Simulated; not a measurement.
# Hg6Si2F7, r2SCAN: a self-consistent calculation at fixed positions

Program: an electronic-structure code (development build), plane waves with its own PAW datasets. The cell is a known structure type with other elements put in, at an estimated volume. It was generated, and needn't be a real material.

## Input

Lengths are in Å, energies in eV and positions fractional. Keys for the starting density, mixing and convergence are left out.

```yaml
crystal:
  lattice:
    - [5.989405, 3.912093, 0.0]
    - [5.989405, -3.912093, 0.0]
    - [2.260301, 0.0, -5.671231]
  atoms:
    - { symbol: Hg, position: [0.114, 0.114, 0.951] }
    - { symbol: Hg, position: [0.886, 0.886, 0.049] }
    - { symbol: Hg, position: [0.3578, 0.8732, 0.4211] }
    - { symbol: Hg, position: [0.1268, 0.6422, 0.5789] }
    - { symbol: Hg, position: [0.6422, 0.1268, 0.5789] }
    - { symbol: Hg, position: [0.8732, 0.3578, 0.4211] }
    - { symbol: Si, position: [0.6491, 0.6491, 0.895] }
    - { symbol: Si, position: [0.3509, 0.3509, 0.105] }
    - { symbol: F, position: [0.303, 0.303, 0.887] }
    - { symbol: F, position: [0.697, 0.697, 0.113] }
    - { symbol: F, position: [0.479, 0.143, 0.272] }
    - { symbol: F, position: [0.857, 0.521, 0.728] }
    - { symbol: F, position: [0.521, 0.857, 0.728] }
    - { symbol: F, position: [0.143, 0.479, 0.272] }
    - { symbol: F, position: [0.5, 0.5, 0.0] }
kpoints:
  mp_grid: { grid: [3, 3, 3], shift: [0.5, 0.5, 0.0] }
magnetization:
  spin_polarized: false
scf:
  occupations: { method: fermi_dirac }
  lower_state_search: "off"
hamiltonian:
  pseudopotentials: { kind: paw }
  xc: r2scan
basis:
  ecutwfc: 500
```

## Result

- Free energy: -89906.3245 eV per cell, -5993.7550 eV per atom (its zero depends on the PAW datasets)
- Energy extrapolated to zero smearing: -89906.2523 eV per cell
- Valence electrons: 177
- k-points at the start of the run: 10
- Spin: not polarised

Electrons near each atom are the smooth valence density's integral over a sphere (radii in Å: Hg 1.40, Si 1.40, F 0.96). The spheres may overlap, only waves up to 11 Å⁻¹ are summed, and the values aren't ionic charges.

| Atom | Electrons |
|---|---|
| Hg 1 | 18.68 |
| Hg 2 | 18.68 |
| Hg 3 | 18.69 |
| Hg 4 | 18.69 |
| Hg 5 | 18.69 |
| Hg 6 | 18.69 |
| Si 7 | 7.10 |
| Si 8 | 7.10 |
| F 9 | 6.85 |
| F 10 | 6.85 |
| F 11 | 6.84 |
| F 12 | 6.84 |
| F 13 | 6.84 |
| F 14 | 6.84 |
| F 15 | 6.92 |

Long-wave Fourier components of the smooth valence density, as its integral over the cell times exp(-iG·r), in electrons:

| h k l | d, Å | Re | Im |
|---|---|---|---|
| 0 1 0 | 6.400 | 10.7 | 0.00 |
| 1 0 0 | 6.400 | 10.7 | 0.00 |
| 0 0 1 | 5.671 | -11.4 | 0.00 |
| 1 1 0 | 5.564 | -10.7 | 0.00 |
| 1 1 1 | 5.004 | -9.24 | 0.00 |
| 0 1 1 | 4.780 | 10.7 | 0.00 |
| 1 0 1 | 4.780 | 10.7 | 0.00 |
| 1 -1 0 | 3.912 | -21.1 | 0.00 |
| 1 0 -1 | 3.857 | 9.85 | 0.00 |
| 0 1 -1 | 3.857 | 9.85 | 0.00 |
| 1 2 1 | 3.432 | -4.92 | 0.00 |
| 2 1 1 | 3.432 | -4.92 | 0.00 |
| 1 1 -1 | 3.393 | 3.70 | 0.00 |
| 1 -1 1 | 3.220 | 88.8 | 0.00 |

This state isn't known to be the ground state.
